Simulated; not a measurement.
# Cr2Na2S4, PBE with spin-orbit coupling: a self-consistent calculation at fixed positions

Program: an electronic-structure code (development build), plane waves with its own PAW datasets. The cell matches entry 1527169 of the Crystallography Open Database, at 0.968 times its volume per atom.

## Input

Lengths are in Å, energies in eV and positions fractional. Keys for the starting density, mixing and convergence are left out.

```yaml
crystal:
  lattice:
    - [6.79542889, 0.0, 0.0]
    - [11.7936795, 6.75430022, 0.0]
    - [5.89683975, 1.56903189, 2.99053274]
  atoms:
    - { symbol: Cr, position: [0.0, 0.0, 0.0], spin: 3, spin_axis: [0.86777, 0.2309, 0.44008] }
    - { symbol: Cr, position: [0.0, 0.5, 0.0], spin: -3, spin_axis: [0.86777, 0.2309, 0.44008] }
    - { symbol: Na, position: [0.5, 0.25, 0.5] }
    - { symbol: Na, position: [0.5, 0.75, 0.5] }
    - { symbol: S, position: [0.264, 0.132, 0.264] }
    - { symbol: S, position: [0.264, 0.632, 0.264] }
    - { symbol: S, position: [0.736, 0.368, 0.736] }
    - { symbol: S, position: [0.736, 0.868, 0.736] }
kpoints:
  mp_grid: { grid: [6, 3, 6], shift: [0.5, 0.0, 0.5] }
magnetization:
  noncollinear: true
  spin_orbit: true
scf:
  occupations: { method: fermi_dirac }
hamiltonian:
  pseudopotentials: { kind: paw_fr }
  xc: pbe
basis:
  ecutwfc: 420
```

## Result

- Free energy: -13344.4211 eV per cell, -1668.0526 eV per atom (its zero depends on the PAW datasets)
- Energy extrapolated to zero smearing: -13344.4204 eV per cell
- Valence electrons: 70
- k-points at the start of the run: 54
- Spin: spinor wavefunctions
- Total spin moment of the cell: about (0.0, 0.0, 0.0) μB

Electrons near each atom are the smooth valence density's integral over a sphere (radii in Å: Cr 1.40, Na 1.40, S 1.32). The spheres may overlap, only waves up to 11 Å⁻¹ are summed, and the values aren't ionic charges. The spin moments are the program's own, under a smooth weight round each atom that overlaps its neighbours', so an atom can show some of a neighbour's spin and they needn't add up to the total.

| Atom | Electrons | Spin moment (x, y, z), μB |
|---|---|---|
| Cr 1 | 13.36 | 2.20, 0.58, 1.11 |
| Cr 2 | 13.36 | -2.20, -0.58, -1.11 |
| Na 3 | 8.38 | 0.00, 0.00, 0.00 |
| Na 4 | 8.38 | 0.00, 0.00, 0.00 |
| S 5 | 5.45 | 0.01, 0.00, 0.00 |
| S 6 | 5.45 | -0.01, 0.00, 0.00 |
| S 7 | 5.45 | -0.01, 0.00, 0.00 |
| S 8 | 5.45 | 0.01, 0.00, 0.00 |

Long-wave Fourier components of the smooth valence density, as its integral over the cell times exp(-iG·r), in electrons:

| h k l | d, Å | Re | Im |
|---|---|---|---|
| 1 2 1 | 6.489 | 14.1 | 0.00 |
| 2 4 2 | 3.244 | 22.8 | 0.00 |
| 1 0 0 | 2.990 | 4.44 | 0.00 |
| 0 0 1 | 2.990 | 4.44 | 0.00 |
| 0 2 0 | 2.990 | 4.46 | 0.00 |
| 0 2 1 | 2.890 | 21.5 | 0.00 |
| 1 2 0 | 2.890 | 21.5 | 0.00 |
| 1 0 1 | 2.890 | 21.5 | 0.00 |
| 2 2 1 | 2.570 | 36.4 | 0.00 |
| 1 2 2 | 2.570 | 36.4 | 0.00 |
| 1 4 1 | 2.570 | 36.4 | 0.00 |
| 1 4 2 | 2.389 | 1.09 | 0.00 |
| 2 4 1 | 2.389 | 1.09 | 0.00 |
| 2 2 2 | 2.389 | 1.13 | 0.00 |

This state isn't known to be the ground state.
